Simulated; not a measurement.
# SrSn4, a composed functional with spin-orbit coupling: a self-consistent calculation at fixed positions

Program: an electronic-structure code (development build), plane waves with its own PAW datasets. The cell is a known structure type with other elements put in, at an estimated volume. It was generated, and needn't be a real material.

## Input

Lengths are in Å, energies in eV and positions fractional. Keys for the starting density, mixing and convergence are left out.

```yaml
crystal:
  lattice:
    - [0.0, 4.938198, 0.0]
    - [4.938198, 0.0, 0.0]
    - [2.469099, 2.469099, -5.978112]
  atoms:
    - { symbol: Sr, position: [0.0, 0.0, 0.0] }
    - { symbol: Sn, position: [0.38, 0.38, 0.24] }
    - { symbol: Sn, position: [0.62, 0.62, 0.76] }
    - { symbol: Sn, position: [0.75, 0.25, 0.5] }
    - { symbol: Sn, position: [0.25, 0.75, 0.5] }
kpoints:
  mp_grid: { grid: [2, 2, 2], shift: [0, 0, 0] }
magnetization:
  noncollinear: true
  spin_orbit: true
scf:
  occupations: { method: fermi_dirac }
hamiltonian:
  pseudopotentials: { kind: paw_fr }
  xc:
    exchange: pbe
    correlation: pbe
    exx: { coeff: 0.279, omega: 0.184 }
basis:
  ecutwfc: 420
```

## Result

The hybrid ran on the mesh above. Its free energy and density were then corrected to a 4×4×3 mesh, by adding the change that a PBE run showed between the two meshes.

- Free energy: -27652.0510 eV per cell, -5530.4102 eV per atom (its zero depends on the PAW datasets)
- Valence electrons: 66
- k-points at the start of the run: 4
- Spin: spinor wavefunctions, with every site's spin moment under 0.01 μB

Electrons near each atom are the smooth valence density's integral over a sphere (radii in Å: Sr 1.40, Sn 1.40). The spheres may overlap, only waves up to 11 Å⁻¹ are summed, and the values aren't ionic charges.

| Atom | Electrons |
|---|---|
| Sr 1 | 7.94 |
| Sn 2 | 12.34 |
| Sn 3 | 12.34 |
| Sn 4 | 12.29 |
| Sn 5 | 12.29 |

Long-wave Fourier components of the smooth valence density, as the integral over the cell of the density times exp(-iG·r), in electrons:

| h k l | d, Å | Re | Im |
|---|---|---|---|
| 0 0 1 | 5.978 | -14.6 | 0.00 |
| 0 1 0 | 4.564 | -9.07 | 0.00 |
| 0 1 1 | 4.564 | -9.08 | 0.00 |
| 1 0 0 | 4.564 | -9.07 | 0.00 |
| 1 0 1 | 4.564 | -9.08 | 0.00 |
| 1 1 1 | 3.492 | 5.30 | 0.00 |
| 1 -1 0 | 3.492 | 5.31 | 0.00 |
| 0 1 2 | 3.101 | 15.4 | 0.00 |
| 0 1 -1 | 3.101 | 15.4 | 0.00 |
| 1 0 2 | 3.101 | 15.4 | 0.00 |
| 1 0 -1 | 3.101 | 15.4 | 0.00 |
| 1 1 0 | 3.015 | 22.0 | 0.00 |
| 1 1 2 | 3.015 | 22.0 | 0.00 |
| 1 -1 1 | 3.015 | 22.0 | 0.00 |

This state isn't known to be the ground state.
